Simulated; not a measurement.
# YSbNi, a composed functional: a self-consistent calculation at fixed positions

Program: an electronic-structure code (development build), plane waves with its own PAW datasets. The cell is strained, with displaced atoms. It was generated, and needn't be a real material.

## Input

Lengths are in Å, energies in eV and positions fractional. Keys for the starting density, mixing and convergence are left out.

```yaml
crystal:
  lattice:
    - [-0.002115, 3.159753, 3.109523]
    - [3.110289, 0.031564, 3.075844]
    - [3.145803, 3.161588, -0.00395]
  atoms:
    - { symbol: "Y", position: [0.525072, 0.465967, 0.528026] }
    - { symbol: Sb, position: [0.050837, 0.024013, 0.94416] }
    - { symbol: Ni, position: [0.258108, 0.246023, 0.265905], spin: 2.0 }
kpoints:
  mp_grid: { grid: [3, 3, 3], shift: [0, 0, 0] }
magnetization:
  spin_polarized: true
scf:
  occupations: { method: fermi_dirac }
hamiltonian:
  pseudopotentials: { kind: paw }
  xc: { exchange: pbesol, correlation: pbesol, exx: { coeff: 0.214 } }
basis:
  ecutwfc: 420
```

## Result

The hybrid ran on the mesh above. Its free energy and density were then corrected to a 5×5×5 mesh, by adding the change that a PBEsol run showed between the two meshes.

- Free energy: -16054.0451 eV per cell, -5351.3484 eV per atom (its zero depends on the PAW datasets)
- Valence electrons: 44
- k-points at the start of the run: 14
- Spin: collinear
- Total spin moment of the cell: about 0.1 μB

Electrons near each atom are the smooth valence density's integral over a sphere (radii in Å: Y 1.40, Sb 1.40, Ni 1.38). The spheres may overlap, only waves up to 11 Å⁻¹ are summed, and the values aren't ionic charges. The spin moments are the program's own, from other spheres that don't overlap.

| Atom | Electrons | Spin moment, μB |
|---|---|---|
| Y 1 | 9.03 | 0.01 |
| Sb 2 | 13.36 | 0.00 |
| Ni 3 | 17.97 | 0.05 |

Long-wave Fourier components of the smooth valence density, as the integral over the cell of the density times exp(-iG·r), in electrons:

| h k l | d, Å | Re | Im |
|---|---|---|---|
| 0 0 1 | 3.622 | 1.88 | -10.1 |
| 1 0 0 | 3.619 | 2.69 | -17.1 |
| 1 1 1 | 3.615 | 5.72 | 14.3 |
| 0 1 0 | 3.567 | 4.25 | -17.7 |
| 1 0 1 | 3.145 | 0.60 | 0.60 |
| 0 1 1 | 3.129 | 0.58 | 3.09 |
| 1 1 0 | 3.094 | -0.36 | -3.49 |
| 1 1 2 | 2.230 | 20.9 | -2.07 |
| 2 1 1 | 2.216 | 20.4 | -5.71 |
| 1 0 -1 | 2.214 | 19.9 | -3.42 |
| 1 -1 0 | 2.206 | 20.9 | -3.19 |
| 0 1 -1 | 2.195 | 20.0 | -0.41 |
| 1 2 1 | 2.187 | 20.8 | -2.54 |
| 2 1 2 | 1.901 | 0.41 | -8.98 |

This state isn't known to be the ground state. The atoms' spin moments are those before the correction to the finer mesh.
